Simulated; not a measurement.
# Cu2S2Fe2O2, PBE +U: a self-consistent calculation at fixed positions

Program: an electronic-structure code (development build), plane waves with its own PAW datasets. The cell matches entry 7129253 of the Crystallography Open Database, at 0.976 times its volume per atom.

## Input

Lengths are in Å, energies in eV and positions fractional. Keys for the starting density, mixing and convergence are left out.

```yaml
crystal:
  lattice:
    - [3.79131426, 0.0, 0.0]
    - [0.0, 3.79131426, 0.0]
    - [0.0, 0.0, 8.57581615]
  atoms:
    - { symbol: Cu, position: [0.75, 0.25, 0.5], spin: 1.0 }
    - { symbol: Cu, position: [0.25, 0.75, 0.5], spin: 1.0 }
    - { symbol: S, position: [0.25, 0.25, 0.3442] }
    - { symbol: S, position: [0.75, 0.75, 0.6558] }
    - { symbol: Fe, position: [0.25, 0.75, 0.0], spin: 4.0 }
    - { symbol: Fe, position: [0.75, 0.25, 0.0], spin: 4.0 }
    - { symbol: O, position: [0.25, 0.25, 0.9256] }
    - { symbol: O, position: [0.75, 0.75, 0.0744] }
kpoints:
  mp_grid: { grid: [5, 5, 2], shift: [0.0, 0.0, 0.0] }
magnetization:
  spin_polarized: true
scf:
  occupations: { method: fermi_dirac, width: 0.0217 }
  lower_state_search: full
hamiltonian:
  pseudopotentials: { kind: paw }
  xc: pbe
  hubbard:
    projectors: all-electron-ortho-atomic
    sites:
      - { species: Cu, l: d, u_eff: 3.7 }
      - { species: Fe, l: d, u_eff: 4.36 }
basis:
  ecutwfc: 420
```

## Result

- Free energy: -25144.4435 eV per cell, -3143.0554 eV per atom (its zero depends on the PAW datasets)
- Energy extrapolated to zero smearing: -25144.4415 eV per cell
- Valence electrons: 94
- k-points at the start of the run: 26 (the crystal's symmetry wasn't imposed)
- Spin: collinear
- Total spin moment of the cell: about 0.0 μB

Electrons near each atom are the smooth valence density's integral over a sphere (radii in Å: Cu 1.40, S 1.32, Fe 1.40, O 0.95). The spheres may overlap, only waves up to 11 Å⁻¹ are summed, and the values aren't ionic charges. The spin moments are the program's own, from other spheres that don't overlap.

| Atom | Electrons | Spin moment, μB |
|---|---|---|
| Cu 1 | 18.88 | 0.00 |
| Cu 2 | 18.88 | 0.00 |
| S 3 | 5.30 | 0.00 |
| S 4 | 5.30 | 0.00 |
| Fe 5 | 15.72 | -3.32 |
| Fe 6 | 15.72 | 3.32 |
| O 7 | 5.73 | 0.00 |
| O 8 | 5.73 | 0.00 |

Long-wave Fourier components of the smooth valence density, as its integral over the cell times exp(-iG·r), in electrons:

| h k l | d, Å | Re | Im |
|---|---|---|---|
| 0 0 1 | 8.576 | -1.95 | 0.00 |
| 0 0 2 | 4.288 | 62.3 | 0.00 |
| 0 1 1 | 3.468 | -0.85 | 0.00 |
| 0 1 -1 | 3.468 | 0.85 | 0.00 |
| 1 0 1 | 3.468 | -0.85 | 0.00 |
| 1 0 -1 | 3.468 | 0.85 | 0.00 |
| 0 0 3 | 2.859 | -0.55 | 0.00 |
| 0 1 2 | 2.840 | 11.3 | 0.00 |
| 0 1 -2 | 2.840 | -11.3 | 0.00 |
| 1 0 2 | 2.840 | 11.3 | 0.00 |
| 1 0 -2 | 2.840 | -11.3 | 0.00 |
| 1 1 0 | 2.681 | 36.3 | 0.00 |
| 1 -1 0 | 2.681 | -36.3 | 0.00 |
| 1 1 1 | 2.559 | -11.3 | 0.00 |

This state isn't known to be the ground state.
